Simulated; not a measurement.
# Ag6Te4Rb2, PBE: a self-consistent calculation at fixed positions

Program: an electronic-structure code (development build), plane waves with its own PAW datasets. The cell is a crystal's, with a point defect. It was generated, and needn't be a real material.

## Input

Lengths are in Å, energies in eV and positions fractional. Keys for the starting density, mixing and convergence are left out.

```yaml
crystal:
  lattice:
    - [0.003138, 4.656901, 0.00531]
    - [8.877355, -2.322488, 0.001985]
    - [3.625787, -0.007262, -8.530762]
  atoms:
    - { symbol: Ag, position: [0.690164, 0.378329, 0.543806] }
    - { symbol: Ag, position: [0.328018, 0.614342, 0.455594] }
    - { symbol: Te, position: [0.510237, 0.038575, 0.778784] }
    - { symbol: Te, position: [0.488331, 0.956125, 0.227026] }
    - { symbol: Te, position: [0.20367, 0.404056, 0.29873] }
    - { symbol: Te, position: [0.791109, 0.596609, 0.703446] }
    - { symbol: Rb, position: [0.061788, 0.129599, 0.591976] }
    - { symbol: Ag, position: [0.937461, 0.874481, 0.409088] }
    - { symbol: Rb, position: [0.132693, 0.278245, 0.955189] }
    - { symbol: Ag, position: [0.864717, 0.729569, 0.047856] }
    - { symbol: Ag, position: [0.589478, 0.177087, 0.373398] }
    - { symbol: Ag, position: [0.406865, 0.825842, 0.627169] }
kpoints:
  mp_grid: { grid: [4, 3, 2], shift: [0.0, 0.0, 0.0] }
magnetization:
  spin_polarized: false
scf:
  occupations: { method: fermi_dirac }
  lower_state_search: "off"
hamiltonian:
  pseudopotentials: { kind: paw }
  xc: pbe
basis:
  ecutwfc: 420
```

## Result

- Free energy: -79997.2431 eV per cell, -6666.4369 eV per atom (its zero depends on the PAW datasets)
- Energy extrapolated to zero smearing: -79997.2232 eV per cell
- Valence electrons: 196
- k-points at the start of the run: 14
- Spin: not polarised

Electrons near each atom are the smooth valence density's integral over a sphere (radii in Å: Ag 1.40, Te 1.40, Rb 1.40). The spheres may overlap, only waves up to 11 Å⁻¹ are summed, and the values aren't ionic charges.

| Atom | Electrons |
|---|---|
| Ag 1 | 18.02 |
| Ag 2 | 17.98 |
| Te 3 | 14.20 |
| Te 4 | 14.10 |
| Te 5 | 14.12 |
| Te 6 | 14.07 |
| Rb 7 | 7.77 |
| Ag 8 | 18.03 |
| Rb 9 | 7.45 |
| Ag 10 | 17.70 |
| Ag 11 | 18.04 |
| Ag 12 | 18.01 |

Long-wave Fourier components of the smooth valence density, as its integral over the cell times exp(-iG·r), in electrons:

| h k l | d, Å | Re | Im |
|---|---|---|---|
| 0 0 1 | 8.533 | -60.6 | -8.46 |
| 0 1 0 | 8.173 | 8.40 | 16.7 |
| 0 1 1 | 7.559 | -0.19 | 1.43 |
| 0 1 -1 | 5.006 | 13.6 | 7.20 |
| 0 1 2 | 4.588 | 2.44 | 16.2 |
| 1 0 0 | 4.481 | -22.8 | 11.3 |
| 1 -1 0 | 4.476 | -18.7 | -9.72 |
| 0 2 1 | 4.419 | 9.32 | -7.38 |
| 0 0 2 | 4.266 | 8.93 | 4.24 |
| 1 -1 -1 | 4.155 | 4.13 | 3.10 |
| 1 0 1 | 4.151 | 11.0 | -3.00 |
| 0 2 0 | 4.087 | -6.69 | 8.49 |
| 1 0 -1 | 3.806 | 30.3 | 9.45 |
| 1 -1 1 | 3.797 | 30.2 | -11.0 |

This state isn't known to be the ground state.
